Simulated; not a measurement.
# O2Sb2Tl, PBE: a self-consistent calculation at fixed positions

Program: an electronic-structure code (development build), plane waves with its own PAW datasets. The cell is a known structure type with other elements put in, at an estimated volume. It was generated, and needn't be a real material.

## Input

Lengths are in Å, energies in eV and positions fractional. Keys for the starting density, mixing and convergence are left out.

```yaml
crystal:
  lattice:
    - [0.0, 3.880138, 0.0]
    - [3.880138, 0.0, 0.0]
    - [1.940069, 1.940069, -6.140504]
  atoms:
    - { symbol: O, position: [0.25, 0.75, 0.5] }
    - { symbol: O, position: [0.75, 0.25, 0.5] }
    - { symbol: Sb, position: [0.33996, 0.33996, 0.32008] }
    - { symbol: Sb, position: [0.66004, 0.66004, 0.67992] }
    - { symbol: Tl, position: [0.0, 0.0, 0.0] }
kpoints:
  mp_grid: { grid: [5, 5, 3], shift: [0.5, 0.5, 0.0] }
magnetization:
  spin_polarized: false
scf:
  occupations: { method: fermi_dirac, width: 0.1168 }
  lower_state_search: "off"
hamiltonian:
  pseudopotentials: { kind: paw }
  xc: pbe
basis:
  ecutwfc: 420
```

## Result

- Free energy: -25545.1463 eV per cell, -5109.0293 eV per atom (its zero depends on the PAW datasets)
- Energy extrapolated to zero smearing: -25545.0978 eV per cell
- Valence electrons: 55
- k-points at the start of the run: 24
- Spin: not polarised

Electrons near each atom are the smooth valence density's integral over a sphere (radii in Å: O 0.95, Sb 1.40, Tl 1.40). The spheres may overlap, only waves up to 11 Å⁻¹ are summed, and the values aren't ionic charges.

| Atom | Electrons |
|---|---|
| O 1 | 5.67 |
| O 2 | 5.67 |
| Sb 3 | 13.02 |
| Sb 4 | 13.02 |
| Tl 5 | 11.28 |

Long-wave Fourier components of the smooth valence density, as its integral over the cell times exp(-iG·r), in electrons:

| h k l | d, Å | Re | Im |
|---|---|---|---|
| 0 0 1 | 6.141 | -11.0 | 0.00 |
| 0 1 0 | 3.700 | -2.60 | 0.00 |
| 0 1 1 | 3.700 | -2.60 | 0.00 |
| 1 0 0 | 3.700 | -2.60 | 0.00 |
| 1 0 1 | 3.700 | -2.60 | 0.00 |
| 0 0 2 | 3.070 | 4.49 | 0.00 |
| 0 1 2 | 2.816 | 22.9 | 0.00 |
| 0 1 -1 | 2.816 | 22.9 | 0.00 |
| 1 0 2 | 2.816 | 22.9 | 0.00 |
| 1 0 -1 | 2.816 | 22.9 | 0.00 |
| 1 1 1 | 2.744 | 14.2 | 0.00 |
| 1 -1 0 | 2.744 | 14.1 | 0.00 |
| 1 1 0 | 2.505 | 6.96 | 0.00 |
| 1 1 2 | 2.505 | 6.96 | 0.00 |

This state isn't known to be the ground state.
